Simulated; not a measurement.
# Ni2, PBE: a self-consistent calculation at fixed positions

Program: an electronic-structure code (development build), plane waves with its own PAW datasets. The cell is a known structure type with other elements put in, at an estimated volume. It was generated, and needn't be a real material.

## Input

Lengths are in Å, energies in eV and positions fractional. Keys for the starting density, mixing and convergence are left out.

```yaml
crystal:
  lattice:
    - [-1.376712, 1.376712, 1.376712]
    - [2.753424, -2.753424, 2.753424]
    - [1.376712, 1.376712, -1.376712]
  atoms:
    - { symbol: Ni, position: [0.0, 0.0, 0.0], spin: 1.16, spin_axis: [0.0, 0.0, 1.0] }
    - { symbol: Ni, position: [0.0, 0.5, 0.0], spin: 1.16, spin_axis: [0.31499, 0.0, -0.9491] }
kpoints:
  mp_grid: { grid: [9, 5, 9], shift: [0.5, 0.0, 0.5] }
magnetization:
  noncollinear: true
  spin_orbit: false
scf:
  occupations: { method: fermi_dirac }
hamiltonian:
  pseudopotentials: { kind: paw }
  xc: pbe
basis:
  ecutwfc: 420
```

## Result

The moments were held by a constraint that the input above leaves out: spin_locking {"lock_directions": true}.

- Free energy: -11679.2451 eV per cell, -5839.6225 eV per atom (its zero depends on the PAW datasets)
- Energy extrapolated to zero smearing: -11679.1810 eV per cell
- Valence electrons: 36
- k-points at the start of the run: 115
- Spin: spinor wavefunctions, with every site's spin moment under 0.01 μB

Electrons near each atom are the smooth valence density's integral over a sphere (radii in Å: Ni 1.38). The spheres may overlap, only waves up to 11 Å⁻¹ are summed, and the values aren't ionic charges.

| Atom | Electrons |
|---|---|
| Ni 1 | 17.98 |
| Ni 2 | 17.98 |

Long-wave Fourier components of the smooth valence density, as its integral over the cell times exp(-iG·r), in electrons:

| h k l | d, Å | Re | Im |
|---|---|---|---|
| 0 0 1 | 1.947 | 20.4 | 0.00 |
| 0 2 0 | 1.947 | 20.4 | 0.00 |
| 0 2 -1 | 1.947 | 20.4 | 0.00 |
| 1 0 0 | 1.947 | 20.4 | 0.00 |
| 1 0 -1 | 1.947 | 20.4 | 0.00 |
| 1 -2 0 | 1.947 | 20.4 | 0.00 |
| 1 2 -1 | 1.377 | 14.0 | 0.00 |
| 1 -2 1 | 1.377 | 14.0 | 0.00 |
| 1 -2 -1 | 1.377 | 14.0 | 0.00 |
| 0 2 1 | 1.124 | 9.94 | 0.00 |
| 0 2 -2 | 1.124 | 9.94 | 0.00 |
| 0 4 -1 | 1.124 | 9.94 | 0.00 |
| 1 0 1 | 1.124 | 9.94 | 0.00 |
| 1 0 -2 | 1.124 | 9.94 | 0.00 |
